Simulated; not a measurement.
# Si2, PBE: a self-consistent calculation at fixed positions

Program: an electronic-structure code (development build), plane waves with its own PAW datasets. The cell is a crystal's, with a point defect. It was generated, and needn't be a real material.

## Input

Lengths are in Å, energies in eV and positions fractional. Keys for the starting density, mixing and convergence are left out.

```yaml
crystal:
  lattice:
    - [1.870365, 3.252986, 0.003469]
    - [-1.880505, 3.25884, -0.003863]
    - [0.007753, -0.000241, 3.965962]
  atoms:
    - { symbol: Si, position: [0.340336, 0.283817, 0.541292] }
    - { symbol: Si, position: [0.635054, 0.662303, 0.565923] }
kpoints:
  mp_grid: { grid: [6, 6, 5], shift: [0.0, 0.0, 0.5] }
magnetization:
  spin_polarized: false
scf:
  occupations: { method: fermi_dirac }
  lower_state_search: "off"
hamiltonian:
  pseudopotentials: { kind: paw }
  xc: pbe
basis:
  ecutwfc: 420
```

## Result

- Free energy: -1269.8208 eV per cell, -634.9104 eV per atom (its zero depends on the PAW datasets)
- Energy extrapolated to zero smearing: -1269.8087 eV per cell
- Valence electrons: 8
- k-points at the start of the run: 92
- Spin: not polarised

Electrons near each atom are the smooth valence density's integral over a sphere (radii in Å: Si 1.40). The spheres may overlap, only waves up to 11 Å⁻¹ are summed, and the values aren't ionic charges.

| Atom | Electrons |
|---|---|
| Si 1 | 3.75 |
| Si 2 | 3.75 |

Long-wave Fourier components of the smooth valence density, as its integral over the cell times exp(-iG·r), in electrons:

| h k l | d, Å | Re | Im |
|---|---|---|---|
| 0 0 1 | 3.966 | -3.58 | 1.25 |
| 1 1 0 | 3.256 | -1.38 | -0.35 |
| 0 1 0 | 3.255 | -0.95 | -0.16 |
| 1 0 0 | 3.246 | -1.63 | -0.13 |
| 0 1 -1 | 2.520 | 0.47 | 0.26 |
| 1 1 -1 | 2.517 | 0.50 | 0.33 |
| 1 1 1 | 2.516 | 0.72 | -0.07 |
| 1 0 1 | 2.516 | 0.67 | -0.18 |
| 0 1 1 | 2.512 | 0.40 | -0.07 |
| 1 0 -1 | 2.508 | 0.73 | 0.32 |
| 0 0 2 | 1.983 | 0.28 | -0.22 |
| 1 2 0 | 1.881 | -0.34 | -0.15 |
| 2 1 0 | 1.876 | -0.20 | -0.07 |
| 1 -1 0 | 1.875 | -0.31 | 0.03 |

This state isn't known to be the ground state.
